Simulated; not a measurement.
# Nb6Tl2Pb2, PBE: a self-consistent calculation at fixed positions

Program: an electronic-structure code (development build), plane waves with its own PAW datasets. The cell is a known structure type with other elements put in, then strained and with its atoms displaced. It was generated, and needn't be a real material.

## Input

Lengths are in Å, energies in eV and positions fractional. Keys for the starting density, mixing and convergence are left out.

```yaml
crystal:
  lattice:
    - [3.74719, 0.020546, 0.0067]
    - [1.840532, -6.043178, 0.012334]
    - [-0.017178, 0.014313, -9.626208]
  atoms:
    - { symbol: Nb, position: [0.921242, 0.156264, 0.750255] }
    - { symbol: Nb, position: [0.065797, 0.85184, 0.247252] }
    - { symbol: Tl, position: [0.260137, 0.512732, 0.7529] }
    - { symbol: Tl, position: [0.720627, 0.507509, 0.253783] }
    - { symbol: Nb, position: [0.662381, 0.711812, 0.951404] }
    - { symbol: Nb, position: [0.322568, 0.311801, 0.446872] }
    - { symbol: Nb, position: [0.373563, 0.279933, 0.052051] }
    - { symbol: Nb, position: [0.624712, 0.73279, 0.555017] }
    - { symbol: Pb, position: [0.007064, 0.003961, 0.012701] }
    - { symbol: Pb, position: [0.003762, 0.002794, 0.487963] }
kpoints:
  mp_grid: { grid: [5, 3, 2], shift: [0.5, 0.0, 0.0] }
magnetization:
  spin_polarized: false
scf:
  occupations: { method: fermi_dirac }
  lower_state_search: "off"
hamiltonian:
  pseudopotentials: { kind: paw }
  xc: pbe
basis:
  ecutwfc: 420
```

## Result

- Free energy: -74002.8839 eV per cell, -7400.2884 eV per atom (its zero depends on the PAW datasets)
- Energy extrapolated to zero smearing: -74002.7621 eV per cell
- Valence electrons: 132
- k-points at the start of the run: 16
- Spin: not polarised

Electrons near each atom are the smooth valence density's integral over a sphere (radii in Å: Nb 1.40, Tl 1.40, Pb 1.40). The spheres may overlap, only waves up to 11 Å⁻¹ are summed, and the values aren't ionic charges.

| Atom | Electrons |
|---|---|
| Nb 1 | 11.15 |
| Nb 2 | 11.44 |
| Tl 3 | 11.54 |
| Tl 4 | 11.58 |
| Nb 5 | 11.22 |
| Nb 6 | 11.20 |
| Nb 7 | 11.30 |
| Nb 8 | 11.27 |
| Pb 9 | 12.91 |
| Pb 10 | 12.83 |

Long-wave Fourier components of the smooth valence density, as its integral over the cell times exp(-iG·r), in electrons:

| h k l | d, Å | Re | Im |
|---|---|---|---|
| 0 0 1 | 9.626 | 0.34 | -2.14 |
| 0 1 0 | 6.053 | 4.34 | 1.21 |
| 0 1 -1 | 5.131 | -2.83 | 0.74 |
| 0 1 1 | 5.117 | 4.30 | -1.96 |
| 0 0 2 | 4.813 | 12.8 | -0.10 |
| 0 1 -2 | 3.773 | 18.7 | 1.76 |
| 0 1 2 | 3.762 | 20.0 | -3.31 |
| 1 0 0 | 3.591 | 10.9 | -0.59 |
| 1 1 0 | 3.568 | 13.3 | -0.11 |
| 1 0 -1 | 3.367 | -1.41 | 2.80 |
| 1 0 1 | 3.361 | 0.47 | 1.00 |
| 1 1 -1 | 3.351 | 0.78 | 2.50 |
| 1 1 1 | 3.341 | -0.50 | -0.20 |
| 0 0 3 | 3.209 | 0.54 | -3.83 |

This state isn't known to be the ground state.
